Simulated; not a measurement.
# B4Tm, a composed functional: a self-consistent calculation at fixed positions

Program: an electronic-structure code (development build), plane waves with its own PAW datasets. The cell is a crystal's, with a point defect. It was generated, and needn't be a real material.

## Input

Lengths are in Å, energies in eV and positions fractional. Keys for the starting density, mixing and convergence are left out.

```yaml
crystal:
  lattice:
    - [3.356281, 0.004208, -3.581702]
    - [-1.68139, 2.909318, -0.006424]
    - [3.364306, -0.007079, 3.589179]
  atoms:
    - { symbol: B, position: [0.418147, 0.668789, 0.928345] }
    - { symbol: B, position: [0.911731, 0.659421, 0.408199] }
    - { symbol: B, position: [0.069032, 0.328399, 0.574899] }
    - { symbol: B, position: [0.578998, 0.35434, 0.092696] }
    - { symbol: Tm, position: [0.007129, 0.012479, 0.006419] }
kpoints:
  mp_grid: { grid: [4, 6, 4], shift: [0.0, 0.5, 0.5] }
magnetization:
  spin_polarized: false
scf:
  occupations: { method: fermi_dirac, width: 0.0834 }
  lower_state_search: "off"
hamiltonian:
  pseudopotentials: { kind: paw }
  xc: { exchange: pbe, correlation: pbe }
basis:
  ecutwfc: 420
```

## Result

- Free energy: -13532.7664 eV per cell, -2706.5533 eV per atom (its zero depends on the PAW datasets)
- Energy extrapolated to zero smearing: -13532.6279 eV per cell
- Valence electrons: 35
- k-points at the start of the run: 48
- Spin: not polarised

Electrons near each atom are the smooth valence density's integral over a sphere (radii in Å: B 1.15, Tm 1.40). The spheres may overlap, only waves up to 11 Å⁻¹ are summed, and the values aren't ionic charges.

| Atom | Electrons |
|---|---|
| B 1 | 2.65 |
| B 2 | 2.73 |
| B 3 | 2.64 |
| B 4 | 2.73 |
| Tm 5 | 21.06 |

Long-wave Fourier components of the smooth valence density, as its integral over the cell times exp(-iG·r), in electrons:

| h k l | d, Å | Re | Im |
|---|---|---|---|
| 0 0 1 | 4.519 | 18.9 | -1.23 |
| 1 0 0 | 4.517 | 18.9 | -0.66 |
| 1 0 -1 | 3.585 | 10.3 | -0.37 |
| 0 1 -1 | 3.047 | 15.6 | -0.64 |
| 1 -1 0 | 3.038 | 15.9 | 0.51 |
| 1 -1 1 | 2.911 | 13.3 | -0.21 |
| 1 0 1 | 2.909 | 12.8 | -1.42 |
| 0 1 0 | 2.909 | 12.8 | -1.16 |
| 0 1 -2 | 2.264 | 14.3 | 0.03 |
| 1 1 -1 | 2.262 | 14.4 | -1.01 |
| 0 0 2 | 2.259 | 14.4 | -1.05 |
| 2 0 0 | 2.258 | 14.5 | -1.05 |
| 2 -1 0 | 2.256 | 14.1 | -0.01 |
| 1 -1 -1 | 2.255 | 14.4 | 1.06 |

This state isn't known to be the ground state.
